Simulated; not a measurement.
# Ba3TiO, ωPBEh: a self-consistent calculation at fixed positions

Program: an electronic-structure code (development build), plane waves with its own PAW datasets. The cell is a known structure type with other elements put in, at an estimated volume. It was generated, and needn't be a real material.

## Input

Lengths are in Å, energies in eV and positions fractional. Keys for the starting density, mixing and convergence are left out.

```yaml
crystal:
  lattice:
    - [5.250182, 0.0, 0.0]
    - [0.0, 5.250182, 0.0]
    - [0.0, 0.0, 5.250182]
  atoms:
    - { symbol: Ba, position: [0.5, 0.0, 0.0], spin: 0.0 }
    - { symbol: Ba, position: [0.0, 0.5, 0.0], spin: 0.0 }
    - { symbol: Ba, position: [0.0, 0.0, 0.5], spin: 0.0 }
    - { symbol: Ti, position: [0.5, 0.5, 0.5], spin: 0.7 }
    - { symbol: O, position: [0.0, 0.0, 0.0], spin: 0.0 }
  symmetry: { detect: false, time_reversal: true }
kpoints:
  mp_grid: { grid: [2, 2, 2], shift: [0, 0, 0] }
magnetization:
  spin_polarized: true
scf:
  occupations: { method: gaussian, width: 0.0567 }
hamiltonian:
  pseudopotentials: { kind: paw }
  xc: wpbeh
basis:
  ecutwfc: 420
```

## Result

- Free energy: -20917.6338 eV per cell, -4183.5268 eV per atom (its zero depends on the PAW datasets)
- Energy extrapolated to zero smearing: -20917.6338 eV per cell
- Valence electrons: 48
- k-points at the start of the run: 8
- Spin: collinear
- Total spin moment of the cell: about 4.2 μB

Electrons near each atom are the smooth valence density's integral over a sphere (radii in Å: Ba 1.40, Ti 1.40, O 0.95). The spheres may overlap, only waves up to 11 Å⁻¹ are summed, and the values aren't ionic charges. The spin moments are the program's own, from other spheres that don't overlap.

| Atom | Electrons | Spin moment, μB |
|---|---|---|
| Ba 1 | 7.44 | 0.08 |
| Ba 2 | 7.44 | 0.08 |
| Ba 3 | 7.44 | 0.08 |
| Ti 4 | 10.65 | 2.56 |
| O 5 | 5.71 | 0.01 |

Long-wave Fourier components of the smooth valence density, as its integral over the cell times exp(-iG·r), in electrons:

| h k l | d, Å | Re | Im |
|---|---|---|---|
| 0 0 1 | 5.250 | 2.30 | 0.00 |
| 0 1 0 | 5.250 | 2.30 | 0.00 |
| 1 0 0 | 5.250 | 2.30 | 0.00 |
| 0 1 1 | 3.712 | 8.85 | 0.00 |
| 0 1 -1 | 3.712 | 8.89 | 0.00 |
| 1 0 1 | 3.712 | 8.89 | 0.00 |
| 1 0 -1 | 3.712 | 8.85 | 0.00 |
| 1 1 0 | 3.712 | 8.85 | 0.00 |
| 1 -1 0 | 3.712 | 8.89 | 0.00 |
| 1 1 1 | 3.031 | -13.0 | 0.00 |
| 1 1 -1 | 3.031 | -13.0 | 0.00 |
| 1 -1 1 | 3.031 | -13.0 | 0.00 |
| 1 -1 -1 | 3.031 | -13.0 | 0.00 |
| 0 0 2 | 2.625 | 18.5 | 0.00 |

This state isn't known to be the ground state. A hybrid can settle in a wrong state on a partly filled d or f shell, so these values are doubtful.
